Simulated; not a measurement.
# Sn5Ni5La, PBE: a self-consistent calculation at fixed positions

Program: an electronic-structure code (development build), plane waves with its own PAW datasets. The system is an isolated atom, molecule or cluster in a periodic box.

## Input

Lengths are in Å, energies in eV and positions fractional. Keys for the starting density, mixing and convergence are left out.

```yaml
crystal:
  lattice:
    - [13.778373, 0.0, 0.0]
    - [0.0, 12.878135, 0.0]
    - [0.0, 0.0, 12.855523]
  atoms:
    - { symbol: Sn, position: [0.709663457, 0.482045117, 0.614765554] }
    - { symbol: Ni, position: [0.626446756, 0.650421562, 0.611825127], spin: 2 }
    - { symbol: Sn, position: [0.431186895, 0.328747529, 0.688711095] }
    - { symbol: Ni, position: [0.613511825, 0.31063234, 0.623756524], spin: 2 }
    - { symbol: Ni, position: [0.354726235, 0.50534019, 0.688821279], spin: 2 }
    - { symbol: Sn, position: [0.562924128, 0.68936766, 0.411342533] }
    - { symbol: Ni, position: [0.612543261, 0.531205834, 0.311178721], spin: 2 }
    - { symbol: Sn, position: [0.516335714, 0.359932205, 0.315056384] }
    - { symbol: Sn, position: [0.290336543, 0.532382624, 0.487650606] }
    - { symbol: La, position: [0.502612833, 0.488389802, 0.518254556] }
    - { symbol: Ni, position: [0.340332568, 0.378717019, 0.3882907], spin: 2 }
kpoints:
  mp_grid: { grid: [1, 1, 1], shift: [0.0, 0.0, 0.0] }
magnetization:
  spin_polarized: true
scf:
  occupations: { method: cold, width: 0.0974 }
hamiltonian:
  pseudopotentials: { kind: paw }
  xc: pbe
basis:
  ecutwfc: 420
```

## Result

- Free energy: -65556.2331 eV per cell, -5959.6576 eV per atom (its zero depends on the PAW datasets)
- Energy extrapolated to zero smearing: -65556.2254 eV per cell
- Valence electrons: 171
- k-points at the start of the run: 1
- Spin: collinear
- Total spin moment of the cell: about 0.9 μB

Electrons near each atom are the smooth valence density's integral over a sphere (radii in Å: Sn 1.40, Ni 1.38, La 1.40). The spheres may overlap, only waves up to 11 Å⁻¹ are summed, and the values aren't ionic charges. The spin moments are the program's own, from other spheres that don't overlap.

| Atom | Electrons | Spin moment, μB |
|---|---|---|
| Sn 1 | 12.21 | 0.01 |
| Ni 2 | 17.28 | 0.08 |
| Sn 3 | 12.16 | 0.01 |
| Ni 4 | 17.22 | 0.01 |
| Ni 5 | 17.25 | 0.09 |
| Sn 6 | 12.16 | 0.04 |
| Ni 7 | 17.29 | 0.01 |
| Sn 8 | 12.17 | 0.01 |
| Sn 9 | 12.19 | 0.04 |
| La 10 | 8.34 | 0.02 |
| Ni 11 | 17.30 | 0.01 |

Long-wave Fourier components of the smooth valence density, as its integral over the cell times exp(-iG·r), in electrons:

| h k l | d, Å | Re | Im |
|---|---|---|---|
| 1 0 0 | 13.778 | -115 | 7.87 |
| 0 1 0 | 12.878 | -122 | -19.5 |
| 0 0 1 | 12.855 | -109 | 14.4 |
| 1 1 0 | 9.408 | 61.3 | 16.8 |
| 1 -1 0 | 9.408 | 92.9 | -14.3 |
| 1 0 1 | 9.400 | 67.5 | -9.66 |
| 1 0 -1 | 9.400 | 72.7 | -0.87 |
| 0 1 1 | 9.098 | 82.8 | -1.85 |
| 0 1 -1 | 9.098 | 70.5 | 13.2 |
| 1 1 1 | 7.592 | -46.0 | 1.41 |
| 1 1 -1 | 7.592 | -26.0 | -13.3 |
| 1 -1 1 | 7.592 | -52.9 | -6.27 |
| 1 -1 -1 | 7.592 | -59.4 | 9.22 |
| 2 0 0 | 6.889 | 9.56 | -20.8 |

This state isn't known to be the ground state.
